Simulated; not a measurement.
# ScC, r2SCAN: a self-consistent calculation at fixed positions

Program: an electronic-structure code (development build), plane waves with its own PAW datasets. The cell is a known structure type with other elements put in, at an estimated volume. It was generated, and needn't be a real material.

## Input

Lengths are in Å, energies in eV and positions fractional. Keys for the starting density, mixing and convergence are left out.

```yaml
crystal:
  lattice:
    - [0.0, 2.188654, 2.188654]
    - [2.188654, 0.0, 2.188654]
    - [2.188654, 2.188654, 0.0]
  atoms:
    - { symbol: Sc, position: [0.0, 0.0, 0.0] }
    - { symbol: C, position: [0.5, 0.5, 0.5] }
kpoints:
  mp_grid: { grid: [7, 7, 7], shift: [0.0, 0.0, 0.0] }
magnetization:
  spin_polarized: false
scf:
  occupations: { method: methfessel_paxton, width: 0.0566 }
  lower_state_search: "off"
hamiltonian:
  pseudopotentials: { kind: paw }
  xc: r2scan
basis:
  ecutwfc: 500
```

## Result

- Free energy: -2392.2245 eV per cell, -1196.1123 eV per atom (its zero depends on the PAW datasets)
- Energy extrapolated to zero smearing: -2392.2246 eV per cell
- Valence electrons: 15
- k-points at the start of the run: 20
- Spin: not polarised

Electrons near each atom are the smooth valence density's integral over a sphere (radii in Å: Sc 1.40, C 1.06). The spheres may overlap, only waves up to 11 Å⁻¹ are summed, and the values aren't ionic charges.

| Atom | Electrons |
|---|---|
| Sc 1 | 10.42 |
| C 2 | 3.91 |

Long-wave Fourier components of the smooth valence density, as its integral over the cell times exp(-iG·r), in electrons:

| h k l | d, Å | Re | Im |
|---|---|---|---|
| 0 0 1 | 2.527 | 3.48 | 0.00 |
| 0 1 0 | 2.527 | 3.48 | 0.00 |
| 1 0 0 | 2.527 | 3.48 | 0.00 |
| 1 1 1 | 2.527 | 3.48 | 0.00 |
| 0 1 1 | 2.189 | 6.13 | 0.00 |
| 1 0 1 | 2.189 | 6.13 | 0.00 |
| 1 1 0 | 2.189 | 6.13 | 0.00 |
| 0 1 -1 | 1.548 | 3.06 | 0.00 |
| 1 0 -1 | 1.548 | 3.06 | 0.00 |
| 1 1 2 | 1.548 | 3.06 | 0.00 |
| 1 2 1 | 1.548 | 3.06 | 0.00 |
| 1 -1 0 | 1.548 | 3.06 | 0.00 |
| 2 1 1 | 1.548 | 3.06 | 0.00 |
| 0 1 2 | 1.320 | 1.46 | 0.00 |

This state isn't known to be the ground state.
